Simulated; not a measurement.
# Si4Hf2, PBE: a self-consistent calculation at fixed positions

Program: an electronic-structure code (development build), plane waves with its own PAW datasets. The cell matches entry 1538646 of the Crystallography Open Database, at 1.044 times its volume per atom.

## Input

Lengths are in Å, energies in eV and positions fractional. Keys for the starting density, mixing and convergence are left out.

```yaml
crystal:
  lattice:
    - [3.725126, 0.0, 0.0]
    - [1.862563, -7.390399, 0.0]
    - [0.0, 0.0, -3.693678]
  atoms:
    - { symbol: Si, position: [0.441, 0.118, 0.75] }
    - { symbol: Si, position: [0.559, 0.882, 0.25] }
    - { symbol: Hf, position: [0.106, 0.788, 0.75] }
    - { symbol: Hf, position: [0.894, 0.212, 0.25] }
    - { symbol: Si, position: [0.75, 0.5, 0.75] }
    - { symbol: Si, position: [0.25, 0.5, 0.25] }
kpoints:
  mp_grid: { grid: [5, 3, 5], shift: [0.5, 0.0, 0.5] }
magnetization:
  spin_polarized: false
scf:
  occupations: { method: fermi_dirac }
  lower_state_search: "off"
hamiltonian:
  pseudopotentials: { kind: paw }
  xc: pbe
basis:
  ecutwfc: 420
```

## Result

- Free energy: -33989.2743 eV per cell, -5664.8791 eV per atom (its zero depends on the PAW datasets)
- Energy extrapolated to zero smearing: -33989.2445 eV per cell
- Valence electrons: 68
- k-points at the start of the run: 24
- Spin: not polarised

Electrons near each atom are the smooth valence density's integral over a sphere (radii in Å: Si 1.40, Hf 1.40). The spheres may overlap, only waves up to 11 Å⁻¹ are summed, and the values aren't ionic charges.

| Atom | Electrons |
|---|---|
| Si 1 | 3.54 |
| Si 2 | 3.54 |
| Hf 3 | 24.12 |
| Hf 4 | 24.12 |
| Si 5 | 3.43 |
| Si 6 | 3.43 |

Long-wave Fourier components of the smooth valence density, as its integral over the cell times exp(-iG·r), in electrons:

| h k l | d, Å | Re | Im |
|---|---|---|---|
| 0 1 0 | 7.390 | 9.64 | 0.00 |
| 0 2 0 | 3.695 | -31.2 | 0.00 |
| 1 0 0 | 3.612 | 27.4 | 0.00 |
| 1 1 0 | 3.612 | 27.4 | 0.00 |
| 0 1 1 | 3.304 | -34.0 | 0.00 |
| 0 1 -1 | 3.304 | 34.0 | 0.00 |
| 1 2 0 | 2.971 | -15.3 | 0.00 |
| 1 -1 0 | 2.971 | -15.3 | 0.00 |
| 0 2 1 | 2.612 | -13.0 | 0.00 |
| 0 2 -1 | 2.612 | 13.0 | 0.00 |
| 1 0 1 | 2.583 | 18.4 | 0.00 |
| 1 0 -1 | 2.583 | -18.4 | 0.00 |
| 1 1 1 | 2.583 | -18.4 | 0.00 |
| 1 1 -1 | 2.583 | 18.4 | 0.00 |

This state isn't known to be the ground state.
